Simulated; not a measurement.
# Bi2P5Te2S6, a composed functional: a self-consistent calculation at fixed positions

Program: an electronic-structure code (development build), plane waves with its own PAW datasets. The cell is a known structure type with other elements put in, at an estimated volume. It was generated, and needn't be a real material.

## Input

Lengths are in Å, energies in eV and positions fractional. Keys for the starting density, mixing and convergence are left out.

```yaml
crystal:
  lattice:
    - [3.983724, 0.0, 0.0]
    - [-1.991862, 3.450006, 0.0]
    - [0.0, 0.0, 25.643416]
  atoms:
    - { symbol: Bi, position: [0.0, 0.0, 0.12157] }
    - { symbol: Bi, position: [0.0, 0.0, 0.87843] }
    - { symbol: P, position: [0.33333, 0.66667, 0.75138] }
    - { symbol: P, position: [0.66667, 0.33333, 0.24862] }
    - { symbol: P, position: [0.33333, 0.66667, 0.37407] }
    - { symbol: P, position: [0.66667, 0.33333, 0.62593] }
    - { symbol: P, position: [0.0, 0.0, 0.5] }
    - { symbol: Te, position: [0.33333, 0.66667, 0.94407] }
    - { symbol: Te, position: [0.66667, 0.33333, 0.05593] }
    - { symbol: S, position: [0.33333, 0.66667, 0.18609] }
    - { symbol: S, position: [0.66667, 0.33333, 0.81391] }
    - { symbol: S, position: [0.0, 0.0, 0.3115] }
    - { symbol: S, position: [0.0, 0.0, 0.6885] }
    - { symbol: S, position: [0.33333, 0.66667, 0.56288] }
    - { symbol: S, position: [0.66667, 0.33333, 0.43712] }
kpoints:
  mp_grid: { grid: [5, 5, 1], shift: [0.0, 0.0, 0.0] }
magnetization:
  spin_polarized: false
scf:
  occupations: { method: fermi_dirac, width: 0.024 }
  lower_state_search: "off"
hamiltonian:
  pseudopotentials: { kind: paw }
  xc: { exchange: r2scan, correlation: pbesol }
basis:
  ecutwfc: 500
```

## Result

- Free energy: -48110.1343 eV per cell, -3207.3423 eV per atom (its zero depends on the PAW datasets)
- Energy extrapolated to zero smearing: -48110.1239 eV per cell
- Valence electrons: 123
- k-points at the start of the run: 5
- Spin: not polarised

Electrons near each atom are the smooth valence density's integral over a sphere (radii in Å: Bi 1.40, P 1.39, Te 1.40, S 1.32). The spheres may overlap, only waves up to 11 Å⁻¹ are summed, and the values aren't ionic charges.

| Atom | Electrons |
|---|---|
| Bi 1 | 12.82 |
| Bi 2 | 12.82 |
| P 3 | 3.82 |
| P 4 | 3.82 |
| P 5 | 3.84 |
| P 6 | 3.84 |
| P 7 | 3.85 |
| Te 8 | 14.24 |
| Te 9 | 14.24 |
| S 10 | 5.25 |
| S 11 | 5.25 |
| S 12 | 5.00 |
| S 13 | 5.00 |
| S 14 | 4.98 |
| S 15 | 4.98 |

Long-wave Fourier components of the smooth valence density, as its integral over the cell times exp(-iG·r), in electrons:

| h k l | d, Å | Re | Im |
|---|---|---|---|
| 0 0 1 | 25.643 | 28.6 | 0.00 |
| 0 0 2 | 12.822 | 11.9 | 0.00 |
| 0 0 3 | 8.548 | -5.89 | 0.00 |
| 0 0 4 | 6.411 | -16.9 | 0.00 |
| 0 0 5 | 5.129 | -17.9 | 0.00 |
| 0 0 6 | 4.274 | -12.0 | 0.00 |
| 0 0 7 | 3.663 | -5.04 | 0.00 |
| 0 1 0 | 3.450 | 5.26 | 0.00 |
| 1 0 0 | 3.450 | 5.26 | 0.00 |
| 1 -1 0 | 3.450 | 5.26 | 0.00 |
| 0 1 1 | 3.419 | -2.58 | 0.00 |
| 0 1 -1 | 3.419 | 5.95 | 0.00 |
| 1 0 1 | 3.419 | 5.95 | 0.00 |
| 1 0 -1 | 3.419 | -2.58 | 0.00 |

This state isn't known to be the ground state.
